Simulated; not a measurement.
# Ni2Si2Nd, r2SCAN: a self-consistent calculation at fixed positions

Program: an electronic-structure code (development build), plane waves with its own PAW datasets. The cell matches entry 1523209 of the Crystallography Open Database, at 0.979 times its volume per atom.

## Input

Lengths are in Å, energies in eV and positions fractional. Keys for the starting density, mixing and convergence are left out.

```yaml
crystal:
  lattice:
    - [-1.9952732, 1.9952732, 4.75459852]
    - [1.9952732, -1.9952732, 4.75459852]
    - [1.9952732, 1.9952732, -4.75459852]
  atoms:
    - { symbol: Ni, position: [0.75, 0.25, 0.5], spin: 2.0 }
    - { symbol: Ni, position: [0.25, 0.75, 0.5], spin: 2.0 }
    - { symbol: Si, position: [0.41, 0.41, 0.0], spin: 0.0 }
    - { symbol: Si, position: [0.59, 0.59, 0.0], spin: 0.0 }
    - { symbol: Nd, position: [0.0, 0.0, 0.0], spin: 3.0 }
kpoints:
  mp_grid: { grid: [5, 5, 6], shift: [0.0, 0.0, 0.5] }
magnetization:
  spin_polarized: true
scf:
  occupations: { method: fermi_dirac }
hamiltonian:
  pseudopotentials: { kind: paw }
  xc: r2scan
basis:
  ecutwfc: 500
```

## Result

- Free energy: -20312.9954 eV per cell, -4062.5991 eV per atom (its zero depends on the PAW datasets)
- Energy extrapolated to zero smearing: -20312.9503 eV per cell
- Valence electrons: 58
- k-points at the start of the run: 45
- Spin: collinear
- Total spin moment of the cell: about 3.6 μB

Electrons near each atom are the smooth valence density's integral over a sphere (radii in Å: Ni 1.38, Si 1.40, Nd 1.40). The spheres may overlap, only waves up to 11 Å⁻¹ are summed, and the values aren't ionic charges. The spin moments are the program's own, from other spheres that don't overlap.

| Atom | Electrons | Spin moment, μB |
|---|---|---|
| Ni 1 | 17.62 | 0.26 |
| Ni 2 | 17.62 | 0.26 |
| Si 3 | 4.34 | -0.01 |
| Si 4 | 4.34 | -0.01 |
| Nd 5 | 11.67 | 3.02 |

Long-wave Fourier components of the smooth valence density, as its integral over the cell times exp(-iG·r), in electrons:

| h k l | d, Å | Re | Im |
|---|---|---|---|
| 1 1 -1 | 4.755 | -19.8 | 0.00 |
| 0 1 0 | 3.680 | 5.15 | 0.00 |
| 0 1 -1 | 3.680 | 5.15 | 0.00 |
| 1 0 0 | 3.680 | 5.15 | 0.00 |
| 1 0 -1 | 3.680 | 5.15 | 0.00 |
| 0 0 1 | 2.822 | -18.6 | 0.00 |
| 1 -1 0 | 2.822 | -18.6 | 0.00 |
| 1 2 -2 | 2.482 | 4.86 | 0.00 |
| 1 2 -1 | 2.482 | 4.86 | 0.00 |
| 2 1 -1 | 2.482 | 4.86 | 0.00 |
| 2 1 -2 | 2.482 | 4.86 | 0.00 |
| 0 2 -1 | 2.427 | 29.4 | 0.00 |
| 1 1 0 | 2.427 | 29.4 | 0.00 |
| 1 1 -2 | 2.427 | 29.4 | 0.00 |

This state isn't known to be the ground state. An open f shell has many self-consistent states, and a run often ends in a higher one.
